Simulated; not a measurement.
# ErCl3, a composed functional: a self-consistent calculation at fixed positions

Program: an electronic-structure code (development build), plane waves with its own PAW datasets. The system is an isolated atom, molecule or cluster in a periodic box.

## Input

Lengths are in Å, energies in eV and positions fractional. Keys for the starting density, mixing and convergence are left out.

```yaml
crystal:
  lattice:
    - [9.82476, 0.0, 0.0]
    - [0.0, 10.673612, 0.0]
    - [0.0, 0.0, 11.579002]
  atoms:
    - { symbol: Er, position: [0.595240032, 0.502989239, 0.509698926], spin: 3 }
    - { symbol: Cl, position: [0.518736907, 0.349218189, 0.678088021] }
    - { symbol: Cl, position: [0.379390357, 0.650781811, 0.473116165] }
    - { symbol: Cl, position: [0.620609643, 0.363354428, 0.321911979] }
kpoints:
  mp_grid: { grid: [1, 1, 1], shift: [0, 0, 0] }
magnetization:
  spin_polarized: true
scf:
  occupations: { method: cold, width: 0.0214 }
hamiltonian:
  pseudopotentials: { kind: paw }
  xc:
    exchange: hjs_pbesol
    correlation: pbesol
    exx: { coeff: 0.268, omega: 0.186 }
total_charge: 1
basis:
  ecutwfc: 420
```

## Result

- Free energy: -15205.6931 eV per cell, -3801.4233 eV per atom (its zero depends on the PAW datasets)
- Valence electrons: 42
- k-points at the start of the run: 1
- Spin: collinear
- Total spin moment of the cell: about 2.0 μB

Electrons near each atom are the smooth valence density's integral over a sphere (radii in Å: Er 1.40, Cl 1.28). The spheres may overlap, only waves up to 11 Å⁻¹ are summed, and the values aren't ionic charges. The spin moments are the program's own, from other spheres that don't overlap.

| Atom | Electrons | Spin moment, μB |
|---|---|---|
| Er 1 | 19.49 | 3.03 |
| Cl 2 | 6.03 | -0.31 |
| Cl 3 | 6.02 | -0.32 |
| Cl 4 | 6.03 | -0.29 |

Long-wave Fourier components of the smooth valence density, as its integral over the cell times exp(-iG·r), in electrons:

| h k l | d, Å | Re | Im |
|---|---|---|---|
| 0 0 1 | 11.579 | -32.7 | 0.04 |
| 0 1 0 | 10.674 | -32.3 | -4.80 |
| 1 0 0 | 9.825 | -32.8 | 11.9 |
| 0 1 1 | 7.848 | 27.8 | -1.04 |
| 0 1 -1 | 7.848 | 25.4 | -0.81 |
| 1 0 1 | 7.491 | 27.3 | -10.4 |
| 1 0 -1 | 7.491 | 23.6 | -7.02 |
| 1 1 0 | 7.229 | 32.5 | -6.99 |
| 1 -1 0 | 7.229 | 18.1 | -15.9 |
| 1 1 1 | 6.132 | -28.6 | 7.90 |
| 1 1 -1 | 6.132 | -22.6 | 11.3 |
| 1 -1 1 | 6.132 | -15.2 | 13.1 |
| 1 -1 -1 | 6.132 | -17.0 | 5.37 |
| 0 0 2 | 5.790 | 16.7 | -0.22 |

This state isn't known to be the ground state.
